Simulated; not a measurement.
# O2ClBrTi2, a composed functional: a self-consistent calculation at fixed positions

Program: an electronic-structure code (development build), plane waves with its own PAW datasets. The cell is a crystal's, with a point defect. It was generated, and needn't be a real material.

## Input

Lengths are in Å, energies in eV and positions fractional. Keys for the starting density, mixing and convergence are left out.

```yaml
crystal:
  lattice:
    - [3.786248, 0.041356, 0.141734]
    - [0.036713, 3.545054, -0.072789]
    - [0.301175, -0.17423, 8.079062]
  atoms:
    - { symbol: O, position: [0.710729, 0.753182, 0.924694] }
    - { symbol: O, position: [0.240189, 0.249104, 0.045013] }
    - { symbol: Cl, position: [0.249853, 0.233892, 0.669062] }
    - { symbol: Br, position: [0.726586, 0.74263, 0.324385] }
    - { symbol: Ti, position: [0.227365, 0.773754, 0.881462], spin: 1.0 }
    - { symbol: Ti, position: [0.742066, 0.250854, 0.120872], spin: -1.0 }
kpoints:
  mp_grid: { grid: [5, 5, 3], shift: [0, 0, 0] }
magnetization:
  spin_polarized: true
scf:
  occupations: { method: fermi_dirac }
hamiltonian:
  pseudopotentials: { kind: paw }
  xc:
    exchange: pbe
    correlation: pbe
    exx: [{ coeff: 0.339, omega: 1.035 }, { coeff: 0.085 }]
basis:
  ecutwfc: 420
```

## Result

- Free energy: -10006.7718 eV per cell, -1667.7953 eV per atom (its zero depends on the PAW datasets)
- Energy extrapolated to zero smearing: -10006.7716 eV per cell
- Valence electrons: 50
- k-points at the start of the run: 38
- Spin: collinear
- Total spin moment of the cell: about 0.0 μB

Electrons near each atom are the smooth valence density's integral over a sphere (radii in Å: O 0.95, Cl 1.28, Br 1.40, Ti 1.40). The spheres may overlap, only waves up to 11 Å⁻¹ are summed, and the values aren't ionic charges. The spin moments are the program's own, from other spheres that don't overlap.

| Atom | Electrons | Spin moment, μB |
|---|---|---|
| O 1 | 5.78 | -0.03 |
| O 2 | 5.79 | 0.04 |
| Cl 3 | 6.27 | 0.00 |
| Br 4 | 6.25 | 0.00 |
| Ti 5 | 11.31 | 0.65 |
| Ti 6 | 11.20 | -0.67 |

Long-wave Fourier components of the smooth valence density, as its integral over the cell times exp(-iG·r), in electrons:

| h k l | d, Å | Re | Im |
|---|---|---|---|
| 0 0 1 | 8.057 | 20.7 | 1.02 |
| 0 0 2 | 4.028 | 3.42 | 0.69 |
| 1 0 0 | 3.778 | -0.71 | -0.62 |
| 0 1 0 | 3.542 | 1.55 | -0.66 |
| 1 0 1 | 3.524 | 14.4 | 0.85 |
| 1 0 -1 | 3.325 | -13.6 | -0.84 |
| 0 1 -1 | 3.295 | 8.23 | -1.22 |
| 0 1 1 | 3.192 | -6.61 | 1.46 |
| 1 0 2 | 2.865 | 3.16 | -1.29 |
| 0 1 -2 | 2.719 | 23.3 | -1.43 |
| 0 0 3 | 2.686 | 0.24 | 1.48 |
| 1 0 -2 | 2.658 | -3.51 | -1.18 |
| 1 1 0 | 2.615 | -0.03 | -1.70 |
| 0 1 2 | 2.605 | -22.1 | 0.07 |

This state isn't known to be the ground state.
